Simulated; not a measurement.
# Se4Sb4Br4, PBEsol with spin-orbit coupling: a self-consistent calculation at fixed positions

Program: an electronic-structure code (development build), plane waves with its own PAW datasets. The cell is a known structure type with other elements put in, then strained and with its atoms displaced. It was generated, and needn't be a real material.

## Input

Lengths are in Å, energies in eV and positions fractional. Keys for the starting density, mixing and convergence are left out.

```yaml
crystal:
  lattice:
    - [7.232261, -0.029124, 0.063876]
    - [-0.030023, 7.637073, 0.146515]
    - [3.491878, 0.129152, 7.479484]
  atoms:
    - { symbol: Se, position: [0.770612, 0.129282, 0.452231] }
    - { symbol: Se, position: [0.732387, 0.631159, 0.046709] }
    - { symbol: Se, position: [0.240356, 0.863547, 0.553659] }
    - { symbol: Se, position: [0.276304, 0.361657, 0.944392] }
    - { symbol: Sb, position: [0.863134, 0.293189, 0.117285] }
    - { symbol: Sb, position: [0.643366, 0.805829, 0.378343] }
    - { symbol: Sb, position: [0.14075, 0.690472, 0.891435] }
    - { symbol: Sb, position: [0.358986, 0.198701, 0.615808] }
    - { symbol: Br, position: [0.76932, 0.102867, 0.915761] }
    - { symbol: Br, position: [0.728524, 0.598328, 0.589348] }
    - { symbol: Br, position: [0.211989, 0.888939, 0.088999] }
    - { symbol: Br, position: [0.259595, 0.396831, 0.42469] }
kpoints:
  mp_grid: { grid: [3, 3, 3], shift: [0.5, 0.5, 0.0] }
magnetization:
  noncollinear: true
  spin_orbit: true
scf:
  occupations: { method: fermi_dirac }
hamiltonian:
  pseudopotentials: { kind: paw_fr }
  xc: pbesol
basis:
  ecutwfc: 420
```

## Result

- Free energy: -58288.3897 eV per cell, -4857.3658 eV per atom (its zero depends on the PAW datasets)
- Energy extrapolated to zero smearing: -58288.3819 eV per cell
- Valence electrons: 152
- k-points at the start of the run: 14
- Spin: spinor wavefunctions, with every site's spin moment under 0.01 μB

Electrons near each atom are the smooth valence density's integral over a sphere (radii in Å: Se 1.40, Sb 1.40, Br 1.40). The spheres may overlap, only waves up to 11 Å⁻¹ are summed, and the values aren't ionic charges.

| Atom | Electrons |
|---|---|
| Se 1 | 14.90 |
| Se 2 | 14.88 |
| Se 3 | 14.91 |
| Se 4 | 14.90 |
| Sb 5 | 12.93 |
| Sb 6 | 12.92 |
| Sb 7 | 12.99 |
| Sb 8 | 12.95 |
| Br 9 | 6.04 |
| Br 10 | 6.02 |
| Br 11 | 6.08 |
| Br 12 | 6.06 |

Long-wave Fourier components of the smooth valence density, as its integral over the cell times exp(-iG·r), in electrons:

| h k l | d, Å | Re | Im |
|---|---|---|---|
| 0 1 0 | 7.633 | 0.32 | -0.44 |
| 0 0 1 | 7.444 | 0.47 | 0.73 |
| 1 0 0 | 6.525 | 0.13 | 0.05 |
| 1 0 1 | 6.486 | 53.9 | -1.21 |
| 0 1 1 | 5.435 | -31.7 | -1.16 |
| 0 1 -1 | 5.230 | -33.5 | 1.83 |
| 1 -1 0 | 5.019 | -3.13 | 1.37 |
| 1 1 1 | 4.967 | -20.0 | 0.17 |
| 1 -1 1 | 4.918 | 23.2 | -1.16 |
| 1 1 0 | 4.903 | -3.40 | 1.13 |
| 1 0 -1 | 4.107 | -12.6 | 1.66 |
| 1 0 2 | 4.077 | -0.06 | -0.97 |
| 0 2 0 | 3.816 | -34.0 | -1.31 |
| 0 0 2 | 3.722 | 51.7 | -0.21 |

This state isn't known to be the ground state.
